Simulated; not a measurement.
# Fe8Br15, revPBE: a self-consistent calculation at fixed positions

Program: an electronic-structure code (development build), plane waves with its own PAW datasets. The cell is a crystal's, with a point defect. It was generated, and needn't be a real material.

## Input

Lengths are in Å, energies in eV and positions fractional. Keys for the starting density, mixing and convergence are left out.

```yaml
crystal:
  lattice:
    - [5.298744, 3.10845, -0.093118]
    - [-3.675464, 6.464528, -0.046508]
    - [-0.115257, -0.15514, 13.067095]
  atoms:
    - { symbol: Fe, position: [0.98844, 0.006782, 0.008628] }
    - { symbol: Fe, position: [0.997912, 0.002527, 0.498175] }
    - { symbol: Fe, position: [0.017248, 0.519086, 0.002798] }
    - { symbol: Fe, position: [0.992762, 0.495859, 0.500886] }
    - { symbol: Fe, position: [0.502823, 0.239807, 0.000376] }
    - { symbol: Fe, position: [0.507975, 0.253533, 0.491075] }
    - { symbol: Fe, position: [0.492233, 0.737312, 0.993093] }
    - { symbol: Fe, position: [0.504761, 0.750693, 0.49339] }
    - { symbol: Br, position: [0.174109, 0.261648, 0.126944] }
    - { symbol: Br, position: [0.16857, 0.235884, 0.627504] }
    - { symbol: Br, position: [0.16213, 0.764598, 0.139941] }
    - { symbol: Br, position: [0.156839, 0.757652, 0.636556] }
    - { symbol: Br, position: [0.659356, 0.985253, 0.127159] }
    - { symbol: Br, position: [0.661896, 0.013258, 0.629056] }
    - { symbol: Br, position: [0.672196, 0.500016, 0.619057] }
    - { symbol: Br, position: [0.338528, 0.010286, 0.368919] }
    - { symbol: Br, position: [0.343504, 0.001415, 0.882655] }
    - { symbol: Br, position: [0.355531, 0.502876, 0.380961] }
    - { symbol: Br, position: [0.33017, 0.515866, 0.880412] }
    - { symbol: Br, position: [0.822572, 0.247458, 0.375768] }
    - { symbol: Br, position: [0.829509, 0.252462, 0.878253] }
    - { symbol: Br, position: [0.844752, 0.74959, 0.370191] }
    - { symbol: Br, position: [0.835157, 0.758663, 0.859475] }
kpoints:
  mp_grid: { grid: [3, 3, 2], shift: [0.5, 0.5, 0.5] }
magnetization:
  spin_polarized: false
scf:
  occupations: { method: fermi_dirac }
  lower_state_search: "off"
hamiltonian:
  pseudopotentials: { kind: paw }
  xc: revpbe
basis:
  ecutwfc: 420
```

## Result

- Free energy: -77680.9898 eV per cell, -3377.4343 eV per atom (its zero depends on the PAW datasets)
- Energy extrapolated to zero smearing: -77680.3459 eV per cell
- Valence electrons: 233
- k-points at the start of the run: 9
- Spin: not polarised

Electrons near each atom are the smooth valence density's integral over a sphere (radii in Å: Fe 1.40, Br 1.40). The spheres may overlap, only waves up to 11 Å⁻¹ are summed, and the values aren't ionic charges.

| Atom | Electrons |
|---|---|
| Fe 1 | 15.09 |
| Fe 2 | 15.11 |
| Fe 3 | 15.06 |
| Fe 4 | 15.11 |
| Fe 5 | 15.13 |
| Fe 6 | 15.27 |
| Fe 7 | 15.16 |
| Fe 8 | 15.11 |
| Br 9 | 6.02 |
| Br 10 | 6.02 |
| Br 11 | 6.01 |
| Br 12 | 5.99 |
| Br 13 | 6.04 |
| Br 14 | 6.01 |
| Br 15 | 6.04 |
| Br 16 | 6.03 |
| Br 17 | 6.04 |
| Br 18 | 6.07 |
| Br 19 | 6.08 |
| Br 20 | 6.06 |
| Br 21 | 6.02 |
| Br 22 | 6.02 |
| Br 23 | 5.99 |

Long-wave Fourier components of the smooth valence density, as its integral over the cell times exp(-iG·r), in electrons:

| h k l | d, Å | Re | Im |
|---|---|---|---|
| 0 0 1 | 13.062 | -4.82 | 2.29 |
| 0 1 0 | 7.435 | 6.95 | 0.89 |
| 0 0 2 | 6.531 | 115 | 7.87 |
| 0 1 -1 | 6.495 | 5.34 | 6.92 |
| 0 1 1 | 6.429 | 3.41 | -1.93 |
| 1 0 0 | 6.141 | 1.65 | -3.18 |
| 1 0 -1 | 5.620 | 5.15 | -6.01 |
| 1 0 1 | 5.497 | -2.11 | -8.29 |
| 0 1 -2 | 4.936 | -0.92 | 3.78 |
| 0 1 2 | 4.878 | -3.04 | -8.56 |
| 1 1 0 | 4.766 | -0.09 | 7.28 |
| 1 -1 0 | 4.704 | -3.35 | 3.73 |
| 1 0 -2 | 4.539 | 2.73 | 9.79 |
| 1 1 -1 | 4.521 | -5.25 | 6.01 |

This state isn't known to be the ground state.
